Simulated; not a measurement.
# Pd4As8, r2SCAN: a self-consistent calculation at fixed positions

Program: an electronic-structure code (development build), plane waves with its own PAW datasets. The cell matches entry 9012346 of the Crystallography Open Database, at 1.046 times its volume per atom.

## Input

Lengths are in Å, energies in eV and positions fractional. Keys for the starting density, mixing and convergence are left out.

```yaml
crystal:
  lattice:
    - [6.0687503, 0.0, 0.0]
    - [0.0, 6.0687503, 0.0]
    - [0.0, 0.0, 6.0687503]
  atoms:
    - { symbol: Pd, position: [0.0, 0.0, 0.0] }
    - { symbol: Pd, position: [0.5, 0.0, 0.5] }
    - { symbol: Pd, position: [0.5, 0.5, 0.0] }
    - { symbol: Pd, position: [0.0, 0.5, 0.5] }
    - { symbol: As, position: [0.38317, 0.38317, 0.38317] }
    - { symbol: As, position: [0.11683, 0.61683, 0.88317] }
    - { symbol: As, position: [0.88317, 0.11683, 0.61683] }
    - { symbol: As, position: [0.61683, 0.88317, 0.11683] }
    - { symbol: As, position: [0.61683, 0.61683, 0.61683] }
    - { symbol: As, position: [0.88317, 0.38317, 0.11683] }
    - { symbol: As, position: [0.11683, 0.88317, 0.38317] }
    - { symbol: As, position: [0.38317, 0.11683, 0.88317] }
kpoints:
  mp_grid: { grid: [3, 3, 3], shift: [0.0, 0.0, 0.0] }
magnetization:
  spin_polarized: false
scf:
  occupations: { method: fermi_dirac }
  lower_state_search: "off"
hamiltonian:
  pseudopotentials: { kind: paw }
  xc: r2scan
basis:
  ecutwfc: 500
```

## Result

- Free energy: -66863.7417 eV per cell, -5571.9785 eV per atom (its zero depends on the PAW datasets)
- Energy extrapolated to zero smearing: -66863.6816 eV per cell
- Valence electrons: 192
- k-points at the start of the run: 4
- Spin: not polarised

Electrons near each atom are the smooth valence density's integral over a sphere (radii in Å: Pd 1.40, As 1.40). The spheres may overlap, only waves up to 11 Å⁻¹ are summed, and the values aren't ionic charges.

| Atom | Electrons |
|---|---|
| Pd 1 | 17.52 |
| Pd 2 | 17.52 |
| Pd 3 | 17.52 |
| Pd 4 | 17.52 |
| As 5 | 14.10 |
| As 6 | 14.10 |
| As 7 | 14.10 |
| As 8 | 14.10 |
| As 9 | 14.10 |
| As 10 | 14.10 |
| As 11 | 14.10 |
| As 12 | 14.10 |

Long-wave Fourier components of the smooth valence density, as its integral over the cell times exp(-iG·r), in electrons:

| h k l | d, Å | Re | Im |
|---|---|---|---|
| 1 1 1 | 3.504 | 15.8 | 0.00 |
| 1 1 -1 | 3.504 | 15.8 | 0.00 |
| 1 -1 1 | 3.504 | 15.8 | 0.00 |
| 1 -1 -1 | 3.504 | 15.8 | 0.00 |
| 0 0 2 | 3.034 | 55.2 | 0.00 |
| 0 2 0 | 3.034 | 55.2 | 0.00 |
| 2 0 0 | 3.034 | 55.2 | 0.00 |
| 0 2 1 | 2.714 | 49.8 | 0.00 |
| 0 2 -1 | 2.714 | -49.8 | 0.00 |
| 1 0 2 | 2.714 | 49.8 | 0.00 |
| 1 0 -2 | 2.714 | -49.8 | 0.00 |
| 2 1 0 | 2.714 | 49.8 | 0.00 |
| 2 -1 0 | 2.714 | -49.8 | 0.00 |
| 1 1 2 | 2.478 | -34.4 | 0.00 |

This state isn't known to be the ground state.
